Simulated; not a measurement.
# TiS2Li, HSE06: a self-consistent calculation at fixed positions

Program: an electronic-structure code (development build), plane waves with its own PAW datasets. The cell matches entry 1508368 of the Crystallography Open Database, at 1.018 times its volume per atom.

## Input

Lengths are in Å, energies in eV and positions fractional. Keys for the starting density, mixing and convergence are left out.

```yaml
crystal:
  lattice:
    - [3.428768, 0.0, 0.0]
    - [-1.714384, 2.969402, 0.0]
    - [0.0, 0.0, 5.733797]
  atoms:
    - { symbol: Ti, position: [0.0, 0.0, 0.0], spin: 1.0 }
    - { symbol: S, position: [0.3333, 0.6667, 0.25] }
    - { symbol: S, position: [0.6667, 0.3333, 0.75] }
    - { symbol: Li, position: [0.0, 0.0, 0.5] }
kpoints:
  mp_grid: { grid: [6, 6, 3], shift: [0, 0, 0] }
magnetization:
  spin_polarized: true
scf:
  occupations: { method: fermi_dirac }
hamiltonian:
  pseudopotentials: { kind: paw }
  xc: hse06
basis:
  ecutwfc: 420
```

## Result

- Free energy: -4515.0086 eV per cell, -1128.7522 eV per atom (its zero depends on the PAW datasets)
- Energy extrapolated to zero smearing: -4515.0077 eV per cell
- Valence electrons: 27
- k-points at the start of the run: 34
- Spin: collinear
- Total spin moment of the cell: about 1.0 μB

Electrons near each atom are the smooth valence density's integral over a sphere (radii in Å: Ti 1.40, S 1.32, Li 1.40). The spheres may overlap, only waves up to 11 Å⁻¹ are summed, and the values aren't ionic charges. The spin moments are the program's own, from other spheres that don't overlap.

| Atom | Electrons | Spin moment, μB |
|---|---|---|
| Ti 1 | 11.08 | 0.74 |
| S 2 | 5.56 | 0.00 |
| S 3 | 5.56 | 0.00 |
| Li 4 | 3.16 | 0.00 |

Long-wave Fourier components of the smooth valence density, as its integral over the cell times exp(-iG·r), in electrons:

| h k l | d, Å | Re | Im |
|---|---|---|---|
| 0 0 1 | 5.734 | 7.62 | 0.00 |
| 0 1 0 | 2.969 | 6.45 | 0.00 |
| 1 0 0 | 2.969 | 6.45 | 0.00 |
| 1 -1 0 | 2.969 | 6.44 | 0.00 |
| 0 0 2 | 2.867 | 3.76 | 0.00 |
| 0 1 1 | 2.637 | 8.33 | 0.00 |
| 0 1 -1 | 2.637 | 1.15 | 0.00 |
| 1 0 1 | 2.637 | 1.15 | 0.00 |
| 1 0 -1 | 2.637 | 8.33 | 0.00 |
| 1 -1 1 | 2.637 | 8.33 | 0.00 |
| 1 -1 -1 | 2.637 | 1.16 | 0.00 |
| 0 1 2 | 2.062 | 7.42 | 0.00 |
| 0 1 -2 | 2.062 | 7.28 | 0.00 |
| 1 0 2 | 2.062 | 7.28 | 0.00 |

This state isn't known to be the ground state. A hybrid can settle in a wrong state on a partly filled d or f shell, so these values are doubtful.
